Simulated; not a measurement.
# Cr6Ge2, r2SCAN: a self-consistent calculation at fixed positions

Program: an electronic-structure code (development build), plane waves with its own PAW datasets. The cell is a known structure type with other elements put in, at an estimated volume. It was generated, and needn't be a real material.

## Input

Lengths are in Å, energies in eV and positions fractional. Keys for the starting density, mixing and convergence are left out.

```yaml
crystal:
  lattice:
    - [4.726543, 0.0, 0.0]
    - [0.0, 4.726543, 0.0]
    - [0.0, 0.0, 4.726543]
  atoms:
    - { symbol: Cr, position: [0.25, 0.0, 0.5] }
    - { symbol: Cr, position: [0.5, 0.75, 0.0] }
    - { symbol: Cr, position: [0.75, 0.0, 0.5] }
    - { symbol: Cr, position: [0.5, 0.25, 0.0] }
    - { symbol: Cr, position: [0.0, 0.5, 0.75] }
    - { symbol: Cr, position: [0.0, 0.5, 0.25] }
    - { symbol: Ge, position: [0.0, 0.0, 0.0] }
    - { symbol: Ge, position: [0.5, 0.5, 0.5] }
kpoints:
  mp_grid: { grid: [4, 4, 4], shift: [0.0, 0.0, 0.0] }
magnetization:
  spin_polarized: false
scf:
  occupations: { method: methfessel_paxton, width: 0.0216 }
  lower_state_search: "off"
hamiltonian:
  pseudopotentials: { kind: paw }
  xc: r2scan
basis:
  ecutwfc: 500
```

## Result

- Free energy: -28900.5169 eV per cell, -3612.5646 eV per atom (its zero depends on the PAW datasets)
- Energy extrapolated to zero smearing: -28900.5170 eV per cell
- Valence electrons: 112
- k-points at the start of the run: 10
- Spin: not polarised

Electrons near each atom are the smooth valence density's integral over a sphere (radii in Å: Cr 1.40, Ge 1.40). The spheres may overlap, only waves up to 11 Å⁻¹ are summed, and the values aren't ionic charges.

| Atom | Electrons |
|---|---|
| Cr 1 | 13.66 |
| Cr 2 | 13.66 |
| Cr 3 | 13.66 |
| Cr 4 | 13.66 |
| Cr 5 | 13.66 |
| Cr 6 | 13.66 |
| Ge 7 | 13.41 |
| Ge 8 | 13.41 |

Long-wave Fourier components of the smooth valence density, as its integral over the cell times exp(-iG·r), in electrons:

| h k l | d, Å | Re | Im |
|---|---|---|---|
| 0 1 1 | 3.342 | 0.39 | 0.00 |
| 0 1 -1 | 3.342 | 0.39 | 0.00 |
| 1 0 1 | 3.342 | 0.39 | 0.00 |
| 1 0 -1 | 3.342 | 0.39 | 0.00 |
| 1 1 0 | 3.342 | 0.39 | 0.00 |
| 1 -1 0 | 3.342 | 0.39 | 0.00 |
| 0 0 2 | 2.363 | 32.2 | 0.00 |
| 0 2 0 | 2.363 | 32.2 | 0.00 |
| 2 0 0 | 2.363 | 32.2 | 0.00 |
| 0 1 2 | 2.114 | 27.7 | 0.00 |
| 0 1 -2 | 2.114 | 27.7 | 0.00 |
| 0 2 1 | 2.114 | -27.7 | 0.00 |
| 0 2 -1 | 2.114 | -27.7 | 0.00 |
| 1 0 2 | 2.114 | -27.7 | 0.00 |

This state isn't known to be the ground state.
